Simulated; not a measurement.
# Lu2Ag2Cu2S6, a composed functional: a self-consistent calculation at fixed positions

Program: an electronic-structure code (development build), plane waves with its own PAW datasets. The cell is a known structure type with other elements put in, at an estimated volume. It was generated, and needn't be a real material.

## Input

Lengths are in Å, energies in eV and positions fractional. Keys for the starting density, mixing and convergence are left out.

```yaml
crystal:
  lattice:
    - [3.78274, 0.0, 0.0]
    - [1.89137, -6.262783, 0.0]
    - [0.0, 0.0, -9.691878]
  atoms:
    - { symbol: Lu, position: [0.0, 0.0, 0.0] }
    - { symbol: Lu, position: [0.0, 0.0, 0.5] }
    - { symbol: Ag, position: [0.74784, 0.50432, 0.75] }
    - { symbol: Ag, position: [0.25216, 0.49568, 0.25] }
    - { symbol: Cu, position: [0.47066, 0.05868, 0.75] }
    - { symbol: Cu, position: [0.52934, 0.94132, 0.25] }
    - { symbol: S, position: [0.36458, 0.27084, 0.9363] }
    - { symbol: S, position: [0.63542, 0.72916, 0.4363] }
    - { symbol: S, position: [0.63542, 0.72916, 0.0637] }
    - { symbol: S, position: [0.36458, 0.27084, 0.5637] }
    - { symbol: S, position: [0.0758, 0.8484, 0.75] }
    - { symbol: S, position: [0.9242, 0.1516, 0.25] }
kpoints:
  mp_grid: { grid: [5, 3, 2], shift: [0.0, 0.5, 0.0] }
magnetization:
  spin_polarized: false
scf:
  occupations: { method: fermi_dirac }
  lower_state_search: "off"
hamiltonian:
  pseudopotentials: { kind: paw }
  xc: { exchange: { rpbe: 0.59, pbe: 0.41 }, correlation: lda }
basis:
  ecutwfc: 420
```

## Result

- Free energy: -63796.5428 eV per cell, -5316.3786 eV per atom (its zero depends on the PAW datasets)
- Energy extrapolated to zero smearing: -63796.4000 eV per cell
- Valence electrons: 162
- k-points at the start of the run: 16
- Spin: not polarised

Electrons near each atom are the smooth valence density's integral over a sphere (radii in Å: Lu 1.40, Ag 1.40, Cu 1.40, S 1.32). The spheres may overlap, only waves up to 11 Å⁻¹ are summed, and the values aren't ionic charges.

| Atom | Electrons |
|---|---|
| Lu 1 | 23.07 |
| Lu 2 | 23.07 |
| Ag 3 | 17.78 |
| Ag 4 | 17.78 |
| Cu 5 | 18.99 |
| Cu 6 | 18.99 |
| S 7 | 5.47 |
| S 8 | 5.47 |
| S 9 | 5.47 |
| S 10 | 5.47 |
| S 11 | 5.55 |
| S 12 | 5.55 |

Long-wave Fourier components of the smooth valence density, as its integral over the cell times exp(-iG·r), in electrons:

| h k l | d, Å | Re | Im |
|---|---|---|---|
| 0 1 0 | 6.263 | 46.8 | 0.00 |
| 0 1 1 | 5.260 | 11.2 | 0.00 |
| 0 1 -1 | 5.260 | -11.2 | 0.00 |
| 0 0 2 | 4.846 | -20.1 | 0.00 |
| 0 1 2 | 3.833 | 32.7 | 0.00 |
| 0 1 -2 | 3.833 | 32.7 | 0.00 |
| 1 0 0 | 3.621 | 3.63 | 0.00 |
| 1 1 0 | 3.621 | 3.63 | 0.00 |
| 1 0 1 | 3.392 | -15.0 | 0.00 |
| 1 0 -1 | 3.392 | 15.0 | 0.00 |
| 1 1 1 | 3.392 | 15.0 | 0.00 |
| 1 1 -1 | 3.392 | -15.0 | 0.00 |
| 0 2 0 | 3.131 | 70.3 | 0.00 |
| 0 2 1 | 2.980 | 14.8 | 0.00 |

This state isn't known to be the ground state.
